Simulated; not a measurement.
# CeCu5, a composed functional: a self-consistent calculation at fixed positions

Program: an electronic-structure code (development build), plane waves with its own PAW datasets. The cell matches entry 1524545 of the Crystallography Open Database, at 0.986 times its volume per atom.

## Input

Lengths are in Å, energies in eV and positions fractional. Keys for the starting density, mixing and convergence are left out.

```yaml
crystal:
  lattice:
    - [5.10685504, 0.0, 0.0]
    - [-2.55342752, 4.42266983, 0.0]
    - [0.0, 0.0, 4.10459368]
  atoms:
    - { symbol: Ce, position: [0.0, 0.0, 0.0], spin: 1.0 }
    - { symbol: Cu, position: [0.3333, 0.6667, 0.0], spin: 1.0 }
    - { symbol: Cu, position: [0.6666, 0.3333, 0.0], spin: 1.0 }
    - { symbol: Cu, position: [0.5, 0.0, 0.5], spin: 1.0 }
    - { symbol: Cu, position: [0.5, 0.5, 0.5], spin: 1.0 }
    - { symbol: Cu, position: [0.0, 0.5, 0.5], spin: 1.0 }
kpoints:
  mp_grid: { grid: [4, 4, 5], shift: [0, 0, 0] }
magnetization:
  spin_polarized: true
scf:
  occupations: { method: fermi_dirac, width: 0.0179 }
hamiltonian:
  pseudopotentials: { kind: paw }
  xc:
    exchange: hjs_pbesol
    correlation: pbesol
    exx: { coeff: 0.199, omega: 0.244 }
basis:
  ecutwfc: 420
```

## Result

- Free energy: -39488.4361 eV per cell, -6581.4060 eV per atom (its zero depends on the PAW datasets)
- Energy extrapolated to zero smearing: -39488.4338 eV per cell
- Valence electrons: 107
- k-points at the start of the run: 21
- Spin: collinear
- Total spin moment of the cell: about 1.5 μB

Electrons near each atom are the smooth valence density's integral over a sphere (radii in Å: Ce 1.40, Cu 1.40). The spheres may overlap, only waves up to 11 Å⁻¹ are summed, and the values aren't ionic charges. The spin moments are the program's own, from other spheres that don't overlap.

| Atom | Electrons | Spin moment, μB |
|---|---|---|
| Ce 1 | 9.40 | 1.04 |
| Cu 2 | 18.76 | 0.03 |
| Cu 3 | 18.76 | 0.03 |
| Cu 4 | 18.75 | 0.05 |
| Cu 5 | 18.75 | 0.05 |
| Cu 6 | 18.76 | 0.05 |

Long-wave Fourier components of the smooth valence density, as its integral over the cell times exp(-iG·r), in electrons:

| h k l | d, Å | Re | Im |
|---|---|---|---|
| 0 1 0 | 4.423 | -26.0 | 0.00 |
| 1 0 0 | 4.423 | -26.0 | -0.01 |
| 1 -1 0 | 4.423 | -26.0 | -0.01 |
| 0 0 1 | 4.105 | -9.38 | 0.00 |
| 0 1 1 | 3.009 | 4.60 | 0.00 |
| 0 1 -1 | 3.009 | 4.60 | 0.00 |
| 1 0 1 | 3.009 | 4.59 | 0.00 |
| 1 0 -1 | 3.009 | 4.59 | 0.00 |
| 1 -1 1 | 3.009 | 4.60 | 0.00 |
| 1 -1 -1 | 3.009 | 4.60 | 0.00 |
| 1 1 0 | 2.553 | 16.7 | 0.01 |
| 1 -2 0 | 2.553 | 16.7 | 0.01 |
| 2 -1 0 | 2.553 | 16.7 | 0.02 |
| 0 2 0 | 2.211 | 26.8 | 0.00 |

This state isn't known to be the ground state. An open f shell has many self-consistent states, and a run often ends in a higher one.
